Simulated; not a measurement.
# Ta3Ga6, PBE: a self-consistent calculation at fixed positions

Program: an electronic-structure code (development build), plane waves with its own PAW datasets. The cell is a known structure type with other elements put in, then strained and with its atoms displaced. It was generated, and needn't be a real material.

## Input

Lengths are in Å, energies in eV and positions fractional. Keys for the starting density, mixing and convergence are left out.

```yaml
crystal:
  lattice:
    - [2.464793, 4.464689, -0.028877]
    - [-2.530934, 4.502876, 0.002848]
    - [-0.048949, -0.023187, 7.820012]
  atoms:
    - { symbol: Ta, position: [0.535893, 0.49594, 0.495837] }
    - { symbol: Ta, position: [0.454939, 0.061371, 0.843086] }
    - { symbol: Ta, position: [0.999036, 0.523535, 0.184725] }
    - { symbol: Ga, position: [0.182565, 0.141835, 0.558032] }
    - { symbol: Ga, position: [0.810756, 0.341852, 0.844598] }
    - { symbol: Ga, position: [0.684, 0.137189, 0.18205] }
    - { symbol: Ga, position: [0.796479, 0.865177, 0.486977] }
    - { symbol: Ga, position: [0.143879, 0.672583, 0.826456] }
    - { symbol: Ga, position: [0.334462, 0.812178, 0.15521] }
kpoints:
  mp_grid: { grid: [4, 4, 3], shift: [0.5, 0.5, 0.5] }
magnetization:
  spin_polarized: false
scf:
  occupations: { method: fermi_dirac }
  lower_state_search: "off"
hamiltonian:
  pseudopotentials: { kind: paw }
  xc: pbe
basis:
  ecutwfc: 420
```

## Result

- Free energy: -52492.6787 eV per cell, -5832.5199 eV per atom (its zero depends on the PAW datasets)
- Energy extrapolated to zero smearing: -52492.5463 eV per cell
- Valence electrons: 117
- k-points at the start of the run: 24
- Spin: not polarised

Electrons near each atom are the smooth valence density's integral over a sphere (radii in Å: Ta 1.40, Ga 1.40). The spheres may overlap, only waves up to 11 Å⁻¹ are summed, and the values aren't ionic charges.

| Atom | Electrons |
|---|---|
| Ta 1 | 10.88 |
| Ta 2 | 11.02 |
| Ta 3 | 10.90 |
| Ga 4 | 12.11 |
| Ga 5 | 11.99 |
| Ga 6 | 12.08 |
| Ga 7 | 12.07 |
| Ga 8 | 11.96 |
| Ga 9 | 11.96 |

Long-wave Fourier components of the smooth valence density, as its integral over the cell times exp(-iG·r), in electrons:

| h k l | d, Å | Re | Im |
|---|---|---|---|
| 0 0 1 | 7.819 | 0.24 | 1.81 |
| 1 1 0 | 4.483 | 1.88 | 2.17 |
| 0 1 0 | 4.392 | 4.37 | -0.41 |
| 1 0 0 | 4.336 | -0.15 | 2.16 |
| 0 0 2 | 3.910 | -3.15 | -2.44 |
| 1 1 -1 | 3.900 | -0.56 | 2.84 |
| 1 1 1 | 3.879 | 8.79 | -0.01 |
| 0 1 1 | 3.843 | 3.29 | -1.95 |
| 0 1 -1 | 3.816 | -11.0 | 2.48 |
| 1 0 -1 | 3.814 | -6.15 | -7.70 |
| 1 0 1 | 3.770 | 7.16 | 0.40 |
| 1 1 -2 | 2.955 | 3.62 | -6.14 |
| 1 1 2 | 2.938 | -10.3 | -4.37 |
| 0 1 2 | 2.932 | 5.11 | -7.61 |

This state isn't known to be the ground state.
